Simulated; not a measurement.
# Er2Pt4, HSE06: a self-consistent calculation at fixed positions

Program: an electronic-structure code (development build), plane waves with its own PAW datasets. The cell matches entry 1524291 of the Crystallography Open Database, at 1.004 times its volume per atom.

## Input

Lengths are in Å, energies in eV and positions fractional. Keys for the starting density, mixing and convergence are left out.

```yaml
crystal:
  lattice:
    - [0.0, 3.79216455, 3.79216455]
    - [3.79216455, 0.0, 3.79216455]
    - [3.79216455, 3.79216455, 0.0]
  atoms:
    - { symbol: Er, position: [0.0, 0.0, 0.0], spin: 3.0 }
    - { symbol: Er, position: [0.25, 0.25, 0.25], spin: 3.0 }
    - { symbol: Pt, position: [0.625, 0.625, 0.625] }
    - { symbol: Pt, position: [0.125, 0.625, 0.625] }
    - { symbol: Pt, position: [0.625, 0.625, 0.125] }
    - { symbol: Pt, position: [0.625, 0.125, 0.625] }
kpoints:
  mp_grid: { grid: [3, 3, 3], shift: [0, 0, 0] }
magnetization:
  spin_polarized: true
scf:
  occupations: { method: fermi_dirac }
hamiltonian:
  pseudopotentials: { kind: paw }
  xc: hse06
basis:
  ecutwfc: 420
```

## Result

The hybrid ran on the mesh above. Its free energy and density were then corrected to a 4×4×4 mesh, by adding the change that a PBE run showed between the two meshes.

- Free energy: -74282.3092 eV per cell, -12380.3849 eV per atom (its zero depends on the PAW datasets)
- Valence electrons: 116
- Spin: collinear
- Total spin moment of the cell: about 6.5 μB

Electrons near each atom are the smooth valence density's integral over a sphere (radii in Å: Er 1.40, Pt 1.40). The spheres may overlap, only waves up to 11 Å⁻¹ are summed, and the values aren't ionic charges. The spin moments are the program's own, from other spheres that don't overlap.

| Atom | Electrons | Spin moment, μB |
|---|---|---|
| Er 1 | 19.77 | 3.06 |
| Er 2 | 19.77 | 3.06 |
| Pt 3 | 17.21 | -0.01 |
| Pt 4 | 17.21 | -0.01 |
| Pt 5 | 17.21 | -0.01 |
| Pt 6 | 17.21 | -0.01 |

Long-wave Fourier components of the smooth valence density, as its integral over the cell times exp(-iG·r), in electrons:

| h k l | d, Å | Re | Im |
|---|---|---|---|
| 0 0 1 | 4.379 | -2.50 | 2.50 |
| 0 1 0 | 4.379 | -2.50 | 2.50 |
| 1 0 0 | 4.379 | -2.50 | 2.50 |
| 1 1 1 | 4.379 | -2.50 | -2.50 |
| 0 1 -1 | 2.682 | 26.3 | 0.00 |
| 1 0 -1 | 2.682 | 26.3 | 0.00 |
| 1 1 2 | 2.682 | 26.3 | 0.00 |
| 1 2 1 | 2.682 | 26.3 | 0.00 |
| 1 -1 0 | 2.682 | 26.3 | 0.00 |
| 2 1 1 | 2.682 | 26.3 | 0.00 |
| 0 1 2 | 2.287 | 22.7 | 22.7 |
| 0 2 1 | 2.287 | 22.7 | 22.7 |
| 1 0 2 | 2.287 | 22.7 | 22.7 |
| 1 1 -1 | 2.287 | 22.7 | -22.7 |

This state isn't known to be the ground state. A hybrid can settle in a wrong state on a partly filled d or f shell, so these values are doubtful.
